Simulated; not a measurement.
# Zn6Ag3Au3, r2SCAN: a self-consistent calculation at fixed positions

Program: an electronic-structure code (development build), plane waves with its own PAW datasets. The cell is a slab in vacuum. It was generated, and needn't be a real material.

## Input

Lengths are in Å, energies in eV and positions fractional. Keys for the starting density, mixing and convergence are left out.

```yaml
crystal:
  lattice:
    - [4.333516, 0.0, 0.0]
    - [2.088749, 3.790284, 0.0]
    - [0.0, 0.0, 26.7218112]
  atoms:
    - { symbol: Zn, position: [0.406961, 0.334008, 0.35341505] }
    - { symbol: Zn, position: [0.683474, 0.631988, 0.49319944] }
    - { symbol: Zn, position: [0.075344, 0.065444, 0.62150767] }
    - { symbol: Zn, position: [0.986445, 0.996098, 0.41776646] }
    - { symbol: Zn, position: [0.465713, 0.305239, 0.54547973] }
    - { symbol: Zn, position: [0.760317, 0.649551, 0.68190779] }
    - { symbol: Ag, position: [0.967409, 0.049375, 0.31809221] }
    - { symbol: Ag, position: [0.418195, 0.306305, 0.45129522] }
    - { symbol: Ag, position: [0.676095, 0.749732, 0.5920515] }
    - { symbol: Au, position: [0.698339, 0.726436, 0.389719] }
    - { symbol: Au, position: [0.062169, 0.001972, 0.51251523] }
    - { symbol: Au, position: [0.517775, 0.291898, 0.65183747] }
kpoints:
  mp_grid: { grid: [5, 5, 1], shift: [0.0, 0.5, 0.0] }
magnetization:
  spin_polarized: false
scf:
  occupations: { method: fermi_dirac }
  lower_state_search: "off"
hamiltonian:
  pseudopotentials: { kind: paw }
  xc: r2scan
efield:
  axis: 3
  dipole_correction: true
basis:
  ecutwfc: 500
```

## Result

- Free energy: -82252.6078 eV per cell, -6854.3840 eV per atom (its zero depends on the PAW datasets)
- Energy extrapolated to zero smearing: -82252.5516 eV per cell
- Valence electrons: 186
- k-points at the start of the run: 13
- Spin: not polarised

Electrons near each atom are the smooth valence density's integral over a sphere (radii in Å: Zn 1.40, Ag 1.40, Au 1.40). The spheres may overlap, only waves up to 11 Å⁻¹ are summed, and the values aren't ionic charges.

| Atom | Electrons |
|---|---|
| Zn 1 | 11.47 |
| Zn 2 | 11.66 |
| Zn 3 | 11.63 |
| Zn 4 | 11.87 |
| Zn 5 | 11.59 |
| Zn 6 | 11.34 |
| Ag 7 | 18.03 |
| Ag 8 | 18.37 |
| Ag 9 | 18.41 |
| Au 10 | 18.11 |
| Au 11 | 18.15 |
| Au 12 | 18.14 |

Long-wave Fourier components of the smooth valence density, as its integral over the cell times exp(-iG·r), in electrons:

| h k l | d, Å | Re | Im |
|---|---|---|---|
| 0 0 1 | 26.722 | -140 | -1.16 |
| 0 0 2 | 13.361 | 43.2 | 0.99 |
| 0 0 3 | 8.907 | 27.9 | -1.07 |
| 0 0 4 | 6.681 | -33.1 | 3.71 |
| 0 0 5 | 5.344 | -1.53 | -7.46 |
| 0 0 6 | 4.454 | 25.2 | 7.49 |
| 0 0 7 | 3.817 | -18.0 | -1.41 |
| 1 0 0 | 3.795 | -12.9 | 25.6 |
| 0 1 0 | 3.790 | 15.2 | -9.48 |
| 1 0 1 | 3.758 | 5.85 | -30.5 |
| 1 0 -1 | 3.758 | 20.4 | -1.58 |
| 0 1 1 | 3.753 | -15.0 | -6.18 |
| 0 1 -1 | 3.753 | -6.79 | 18.0 |
| 1 1 0 | 3.729 | 8.98 | 6.25 |

This state isn't known to be the ground state.
